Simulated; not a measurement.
# As4Ni2Ce2, r2SCAN: a self-consistent calculation at fixed positions

Program: an electronic-structure code (development build), plane waves with its own PAW datasets. The cell is a known structure type with other elements put in, at an estimated volume. It was generated, and needn't be a real material.

## Input

Lengths are in Å, energies in eV and positions fractional. Keys for the starting density, mixing and convergence are left out.

```yaml
crystal:
  lattice:
    - [3.979953, 0.0, 0.0]
    - [0.0, 3.979953, 0.0]
    - [0.0, 0.0, 10.095767]
  atoms:
    - { symbol: As, position: [0.75, 0.25, 0.0] }
    - { symbol: As, position: [0.25, 0.75, 0.0] }
    - { symbol: As, position: [0.25, 0.25, 0.66203] }
    - { symbol: As, position: [0.75, 0.75, 0.33797] }
    - { symbol: Ni, position: [0.75, 0.25, 0.5] }
    - { symbol: Ni, position: [0.25, 0.75, 0.5] }
    - { symbol: Ce, position: [0.25, 0.25, 0.23719] }
    - { symbol: Ce, position: [0.75, 0.75, 0.76281] }
kpoints:
  mp_grid: { grid: [5, 5, 2], shift: [0.0, 0.0, 0.5] }
magnetization:
  spin_polarized: false
scf:
  occupations: { method: fermi_dirac, width: 0.0515 }
  lower_state_search: standard
hamiltonian:
  pseudopotentials: { kind: paw }
  xc: r2scan
basis:
  ecutwfc: 500
```

## Result

- Free energy: -44335.4300 eV per cell, -5541.9288 eV per atom (its zero depends on the PAW datasets)
- Energy extrapolated to zero smearing: -44335.3817 eV per cell
- Valence electrons: 120
- k-points at the start of the run: 6
- Spin: not polarised

Electrons near each atom are the smooth valence density's integral over a sphere (radii in Å: As 1.40, Ni 1.38, Ce 1.40). The spheres may overlap, only waves up to 11 Å⁻¹ are summed, and the values aren't ionic charges.

| Atom | Electrons |
|---|---|
| As 1 | 14.01 |
| As 2 | 14.01 |
| As 3 | 14.27 |
| As 4 | 14.27 |
| Ni 5 | 17.48 |
| Ni 6 | 17.48 |
| Ce 7 | 9.30 |
| Ce 8 | 9.30 |

Long-wave Fourier components of the smooth valence density, as its integral over the cell times exp(-iG·r), in electrons:

| h k l | d, Å | Re | Im |
|---|---|---|---|
| 0 0 1 | 10.096 | -19.6 | 0.00 |
| 0 0 2 | 5.048 | 30.2 | 0.00 |
| 0 1 1 | 3.703 | 7.20 | 0.00 |
| 0 1 -1 | 3.703 | -7.20 | 0.00 |
| 1 0 1 | 3.703 | 7.20 | 0.00 |
| 1 0 -1 | 3.703 | -7.20 | 0.00 |
| 0 0 3 | 3.365 | 11.8 | 0.00 |
| 0 1 2 | 3.125 | -20.0 | 0.00 |
| 0 1 -2 | 3.125 | 20.0 | 0.00 |
| 1 0 2 | 3.125 | -20.0 | 0.00 |
| 1 0 -2 | 3.125 | 20.0 | 0.00 |
| 1 1 0 | 2.814 | 18.5 | 0.00 |
| 1 -1 0 | 2.814 | -18.5 | 0.00 |
| 1 1 1 | 2.711 | 2.11 | 0.00 |

This state isn't known to be the ground state.
